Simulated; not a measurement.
# GeN2, BLYP: a self-consistent calculation at fixed positions

Program: an electronic-structure code (development build), plane waves with its own PAW datasets. The system is an isolated atom, molecule or cluster in a periodic box.

## Input

Lengths are in Å, energies in eV and positions fractional. Keys for the starting density, mixing and convergence are left out.

```yaml
crystal:
  lattice:
    - [14.308313, 0.0, 0.0]
    - [0.0, 12.458943, 0.0]
    - [0.0, 0.0, 12.701619]
  atoms:
    - { symbol: Ge, position: [0.479793645, 0.520515467, 0.531709129] }
    - { symbol: "N", position: [0.584293978, 0.522587745, 0.486271028] }
    - { symbol: "N", position: [0.415706022, 0.477412255, 0.468290871] }
kpoints:
  mp_grid: { grid: [1, 1, 1], shift: [0.0, 0.0, 0.0] }
magnetization:
  spin_polarized: false
scf:
  occupations: { method: gaussian, width: 0.0241 }
  lower_state_search: "off"
hamiltonian:
  pseudopotentials: { kind: paw }
  xc: blyp
basis:
  ecutwfc: 420
```

## Result

- Free energy: -5062.1360 eV per cell, -1687.3787 eV per atom (its zero depends on the PAW datasets)
- Energy extrapolated to zero smearing: -5062.1359 eV per cell
- Valence electrons: 24
- k-points at the start of the run: 1
- Spin: not polarised

Electrons near each atom are the smooth valence density's integral over a sphere (radii in Å: Ge 1.40, N 1.02). The spheres may overlap, only waves up to 11 Å⁻¹ are summed, and the values aren't ionic charges.

| Atom | Electrons |
|---|---|
| Ge 1 | 15.61 |
| N 2 | 4.67 |
| N 3 | 5.57 |

Long-wave Fourier components of the smooth valence density, as its integral over the cell times exp(-iG·r), in electrons:

| h k l | d, Å | Re | Im |
|---|---|---|---|
| 1 0 0 | 14.308 | -22.0 | -1.68 |
| 0 0 1 | 12.702 | -23.0 | 1.06 |
| 0 1 0 | 12.459 | -23.2 | 1.65 |
| 1 0 1 | 9.499 | 21.1 | 0.33 |
| 1 0 -1 | 9.499 | 21.1 | 2.81 |
| 1 1 0 | 9.396 | 20.7 | 0.02 |
| 1 -1 0 | 9.396 | 21.7 | 3.25 |
| 0 1 1 | 8.894 | 21.8 | -2.63 |
| 0 1 -1 | 8.894 | 22.6 | -0.54 |
| 1 1 1 | 7.554 | -19.5 | 1.40 |
| 1 1 -1 | 7.554 | -20.2 | -1.34 |
| 1 -1 1 | 7.554 | -21.3 | -2.02 |
| 1 -1 -1 | 7.554 | -20.5 | -4.15 |
| 2 0 0 | 7.154 | 16.8 | 3.16 |

This state isn't known to be the ground state.
